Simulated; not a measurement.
# O4N4Sb4, PBE: a self-consistent calculation at fixed positions

Program: an electronic-structure code (development build), plane waves with its own PAW datasets. The cell is a known structure type with other elements put in, then strained and with its atoms displaced. It was generated, and needn't be a real material.

## Input

Lengths are in Å, energies in eV and positions fractional. Keys for the starting density, mixing and convergence are left out.

```yaml
crystal:
  lattice:
    - [5.618604, -0.060047, 0.006486]
    - [-0.060808, 5.712662, -0.045066]
    - [-1.035972, -0.034616, 5.684173]
  atoms:
    - { symbol: O, position: [0.035936, 0.347873, 0.332478] }
    - { symbol: O, position: [0.949718, 0.828032, 0.213189] }
    - { symbol: O, position: [0.953186, 0.72049, 0.598192] }
    - { symbol: O, position: [0.058728, 0.201392, 0.829452] }
    - { symbol: "N", position: [0.439314, 0.708191, 0.450151] }
    - { symbol: "N", position: [0.582598, 0.230976, 0.045222] }
    - { symbol: "N", position: [0.502731, 0.206059, 0.549726] }
    - { symbol: "N", position: [0.461433, 0.755404, 0.00978] }
    - { symbol: Sb, position: [0.260775, 0.053886, 0.210074] }
    - { symbol: Sb, position: [0.662641, 0.529218, 0.306404] }
    - { symbol: Sb, position: [0.673488, 0.947074, 0.754799] }
    - { symbol: Sb, position: [0.279661, 0.458544, 0.722667] }
kpoints:
  mp_grid: { grid: [3, 3, 3], shift: [0.5, 0.0, 0.5] }
magnetization:
  spin_polarized: false
scf:
  occupations: { method: fermi_dirac }
  lower_state_search: "off"
hamiltonian:
  pseudopotentials: { kind: paw }
  xc: pbe
basis:
  ecutwfc: 420
```

## Result

- Free energy: -29728.6909 eV per cell, -2477.3909 eV per atom (its zero depends on the PAW datasets)
- Energy extrapolated to zero smearing: -29728.6240 eV per cell
- Valence electrons: 104
- k-points at the start of the run: 14
- Spin: not polarised

Electrons near each atom are the smooth valence density's integral over a sphere (radii in Å: O 0.95, N 1.02, Sb 1.40). The spheres may overlap, only waves up to 11 Å⁻¹ are summed, and the values aren't ionic charges.

| Atom | Electrons |
|---|---|
| O 1 | 5.47 |
| O 2 | 5.44 |
| O 3 | 5.44 |
| O 4 | 5.52 |
| N 5 | 4.80 |
| N 6 | 4.54 |
| N 7 | 4.75 |
| N 8 | 4.58 |
| Sb 9 | 12.79 |
| Sb 10 | 13.11 |
| Sb 11 | 12.90 |
| Sb 12 | 12.86 |

Long-wave Fourier components of the smooth valence density, as its integral over the cell times exp(-iG·r), in electrons:

| h k l | d, Å | Re | Im |
|---|---|---|---|
| 0 1 0 | 5.711 | 0.07 | -0.47 |
| 0 0 1 | 5.685 | -6.08 | -2.78 |
| 1 0 0 | 5.527 | -10.8 | -3.32 |
| 1 0 -1 | 4.372 | -1.41 | -0.64 |
| 0 1 -1 | 4.061 | 10.9 | -5.73 |
| 1 -1 0 | 4.020 | 13.2 | 2.92 |
| 0 1 1 | 3.997 | 13.5 | -2.58 |
| 1 1 0 | 3.925 | -10.5 | -0.26 |
| 1 0 1 | 3.651 | -0.46 | -4.18 |
| 1 -1 -1 | 3.483 | 30.8 | 6.37 |
| 1 1 -1 | 3.461 | 33.0 | 3.48 |
| 1 -1 1 | 3.113 | -31.0 | -1.66 |
| 1 1 1 | 3.040 | -25.9 | -11.4 |
| 0 2 0 | 2.856 | 4.85 | 0.72 |

This state isn't known to be the ground state.
